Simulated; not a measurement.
# Ru3Mo3As3, r2SCAN: a self-consistent calculation at fixed positions

Program: an electronic-structure code (development build), plane waves with its own PAW datasets. The cell is a known structure type with other elements put in, at an estimated volume. It was generated, and needn't be a real material.

## Input

Lengths are in Å, energies in eV and positions fractional. Keys for the starting density, mixing and convergence are left out.

```yaml
crystal:
  lattice:
    - [3.121445, 5.406496, 0.0]
    - [-3.121445, 5.406496, 0.0]
    - [0.0, 0.0, 3.945345]
  atoms:
    - { symbol: Ru, position: [0.25034, 0.74966, 0.0] }
    - { symbol: Ru, position: [0.74966, 0.0, 0.0] }
    - { symbol: Ru, position: [0.0, 0.25034, 0.0] }
    - { symbol: Mo, position: [0.58647, 0.41353, 0.5] }
    - { symbol: Mo, position: [0.41353, 0.0, 0.5] }
    - { symbol: Mo, position: [0.0, 0.58647, 0.5] }
    - { symbol: As, position: [0.33333, 0.33334, 0.0] }
    - { symbol: As, position: [0.66667, 0.66666, 0.0] }
    - { symbol: As, position: [0.0, 0.0, 0.5] }
kpoints:
  mp_grid: { grid: [4, 4, 5], shift: [0.0, 0.0, 0.0] }
magnetization:
  spin_polarized: false
scf:
  occupations: { method: fermi_dirac, width: 0.0148 }
  lower_state_search: "off"
hamiltonian:
  pseudopotentials: { kind: paw }
  xc: r2scan
basis:
  ecutwfc: 500
```

## Result

- Free energy: -47169.4900 eV per cell, -5241.0544 eV per atom (its zero depends on the PAW datasets)
- Energy extrapolated to zero smearing: -47169.4864 eV per cell
- Valence electrons: 135
- k-points at the start of the run: 12
- Spin: not polarised

Electrons near each atom are the smooth valence density's integral over a sphere (radii in Å: Ru 1.40, Mo 1.40, As 1.40). The spheres may overlap, only waves up to 11 Å⁻¹ are summed, and the values aren't ionic charges.

| Atom | Electrons |
|---|---|
| Ru 1 | 15.57 |
| Ru 2 | 15.57 |
| Ru 3 | 15.57 |
| Mo 4 | 12.60 |
| Mo 5 | 12.60 |
| Mo 6 | 12.60 |
| As 7 | 14.80 |
| As 8 | 14.80 |
| As 9 | 14.83 |

Long-wave Fourier components of the smooth valence density, as its integral over the cell times exp(-iG·r), in electrons:

| h k l | d, Å | Re | Im |
|---|---|---|---|
| 0 1 0 | 5.407 | 5.36 | 0.00 |
| 1 0 0 | 5.407 | 5.36 | 0.00 |
| 1 1 0 | 5.407 | 5.36 | 0.00 |
| 0 0 1 | 3.945 | 18.0 | 0.00 |
| 0 1 1 | 3.187 | -4.95 | 0.00 |
| 0 1 -1 | 3.187 | -4.95 | 0.00 |
| 1 0 1 | 3.187 | -4.95 | 0.00 |
| 1 0 -1 | 3.187 | -4.95 | 0.00 |
| 1 1 1 | 3.187 | -4.95 | 0.00 |
| 1 1 -1 | 3.187 | -4.95 | 0.00 |
| 1 2 0 | 3.121 | 10.7 | 4.78 |
| 1 -1 0 | 3.121 | 10.7 | 4.78 |
| 2 1 0 | 3.121 | 10.7 | -4.78 |
| 0 2 0 | 2.703 | 4.40 | 0.00 |

This state isn't known to be the ground state.
